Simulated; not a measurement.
# Ag3O8Cd2, r2SCAN: a self-consistent calculation at fixed positions

Program: an electronic-structure code (development build), plane waves with its own PAW datasets. The cell is a known structure type with other elements put in, at an estimated volume. It was generated, and needn't be a real material.

## Input

Lengths are in Å, energies in eV and positions fractional. Keys for the starting density, mixing and convergence are left out.

```yaml
crystal:
  lattice:
    - [0.0, 6.04962, 0.0]
    - [5.627771, -3.02481, 0.0]
    - [1.715673, 0.0, -4.842216]
  atoms:
    - { symbol: Ag, position: [0.261, 0.0, 0.0] }
    - { symbol: Ag, position: [0.739, 0.0, 0.0] }
    - { symbol: O, position: [0.082, 0.164, 0.101] }
    - { symbol: O, position: [0.918, 0.836, 0.899] }
    - { symbol: Ag, position: [0.0, 0.0, 0.5] }
    - { symbol: O, position: [0.324, 0.182, 0.61] }
    - { symbol: O, position: [0.142, 0.818, 0.39] }
    - { symbol: O, position: [0.676, 0.818, 0.39] }
    - { symbol: O, position: [0.858, 0.182, 0.61] }
    - { symbol: Cd, position: [0.7202, 0.4404, 0.343] }
    - { symbol: Cd, position: [0.2798, 0.5596, 0.657] }
    - { symbol: O, position: [0.601, 0.202, 0.066] }
    - { symbol: O, position: [0.399, 0.798, 0.934] }
kpoints:
  mp_grid: { grid: [4, 4, 4], shift: [0.0, 0.0, 0.0] }
magnetization:
  spin_polarized: false
scf:
  occupations: { method: gaussian, width: 0.2701 }
  lower_state_search: "off"
hamiltonian:
  pseudopotentials: { kind: paw }
  xc: r2scan
basis:
  ecutwfc: 500
```

## Result

- Free energy: -43875.4872 eV per cell, -3375.0375 eV per atom (its zero depends on the PAW datasets)
- Energy extrapolated to zero smearing: -43875.3670 eV per cell
- Valence electrons: 145
- k-points at the start of the run: 24
- Spin: not polarised

Electrons near each atom are the smooth valence density's integral over a sphere (radii in Å: Ag 1.40, O 0.95, Cd 1.40). The spheres may overlap, only waves up to 11 Å⁻¹ are summed, and the values aren't ionic charges.

| Atom | Electrons |
|---|---|
| Ag 1 | 19.25 |
| Ag 2 | 19.25 |
| O 3 | 5.73 |
| O 4 | 5.73 |
| Ag 5 | 19.32 |
| O 6 | 5.69 |
| O 7 | 5.69 |
| O 8 | 5.69 |
| O 9 | 5.69 |
| Cd 10 | 18.50 |
| Cd 11 | 18.50 |
| O 12 | 5.68 |
| O 13 | 5.68 |

Long-wave Fourier components of the smooth valence density, as its integral over the cell times exp(-iG·r), in electrons:

| h k l | d, Å | Re | Im |
|---|---|---|---|
| 0 1 0 | 5.305 | 34.7 | 0.00 |
| 1 0 0 | 5.255 | 10.1 | 0.00 |
| 1 -1 0 | 5.255 | 10.1 | 0.00 |
| 0 0 1 | 4.842 | -0.83 | 0.00 |
| 0 1 1 | 4.378 | 25.2 | 0.00 |
| 1 0 1 | 3.897 | 10.5 | 0.00 |
| 1 -1 -1 | 3.897 | 10.5 | 0.00 |
| 1 0 -1 | 3.299 | -37.2 | 0.00 |
| 1 -1 1 | 3.299 | -37.2 | 0.00 |
| 0 1 -1 | 3.098 | 32.9 | 0.00 |
| 1 1 0 | 3.053 | 28.1 | 0.00 |
| 1 -2 0 | 3.053 | 28.1 | 0.00 |
| 2 -1 0 | 3.025 | 15.4 | 0.00 |
| 1 1 1 | 3.002 | -38.4 | 0.00 |

This state isn't known to be the ground state.
